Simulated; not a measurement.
# Mn2As2Zn, r2SCAN: a self-consistent calculation at fixed positions

Program: an electronic-structure code (development build), plane waves with its own PAW datasets. The cell is a slab in vacuum. It was generated, and needn't be a real material.

## Input

Lengths are in Å, energies in eV and positions fractional. Keys for the starting density, mixing and convergence are left out.

```yaml
crystal:
  lattice:
    - [4.024993, 0.0, 0.0]
    - [-2.050273, -3.541442, 0.0]
    - [0.0, 0.0, 21.72562702]
  atoms:
    - { symbol: Mn, position: [0.269763, 0.594144, 0.60875698] }
    - { symbol: Mn, position: [0.647442, 0.314264, 0.39124302] }
    - { symbol: As, position: [0.307765, 0.616489, 0.4266176] }
    - { symbol: As, position: [0.611037, 0.310793, 0.57986985] }
    - { symbol: Zn, position: [0.040779, 0.994907, 0.4996975] }
kpoints:
  mp_grid: { grid: [5, 5, 1], shift: [0.0, 0.0, 0.0] }
magnetization:
  spin_polarized: false
scf:
  occupations: { method: fermi_dirac }
  lower_state_search: "off"
hamiltonian:
  pseudopotentials: { kind: paw }
  xc: r2scan
efield:
  axis: 3
  dipole_correction: true
basis:
  ecutwfc: 500
```

## Result

- Free energy: -20855.9646 eV per cell, -4171.1929 eV per atom (its zero depends on the PAW datasets)
- Energy extrapolated to zero smearing: -20855.8159 eV per cell
- Valence electrons: 72
- k-points at the start of the run: 13
- Spin: not polarised

Electrons near each atom are the smooth valence density's integral over a sphere (radii in Å: Mn 1.40, As 1.40, Zn 1.40). The spheres may overlap, only waves up to 11 Å⁻¹ are summed, and the values aren't ionic charges.

| Atom | Electrons |
|---|---|
| Mn 1 | 14.32 |
| Mn 2 | 14.21 |
| As 3 | 14.16 |
| As 4 | 14.23 |
| Zn 5 | 10.88 |

Long-wave Fourier components of the smooth valence density, as its integral over the cell times exp(-iG·r), in electrons:

| h k l | d, Å | Re | Im |
|---|---|---|---|
| 0 0 1 | 21.726 | -61.3 | 0.52 |
| 0 0 2 | 10.863 | 34.0 | -0.64 |
| 0 0 3 | 7.242 | -1.81 | 0.15 |
| 0 0 4 | 5.431 | -22.8 | 0.82 |
| 0 0 5 | 4.345 | 32.1 | -1.95 |
| 0 0 6 | 3.621 | -26.0 | 2.77 |
| 0 1 0 | 3.541 | -17.3 | -6.73 |
| 1 -1 0 | 3.515 | -9.45 | -2.49 |
| 0 1 1 | 3.495 | 10.5 | 3.86 |
| 0 1 -1 | 3.495 | 14.9 | 6.71 |
| 1 0 0 | 3.483 | -11.8 | -7.71 |
| 1 -1 1 | 3.470 | 3.39 | 2.79 |
| 1 -1 -1 | 3.470 | 8.97 | 1.85 |
| 1 0 1 | 3.439 | 13.1 | 8.00 |

This state isn't known to be the ground state.
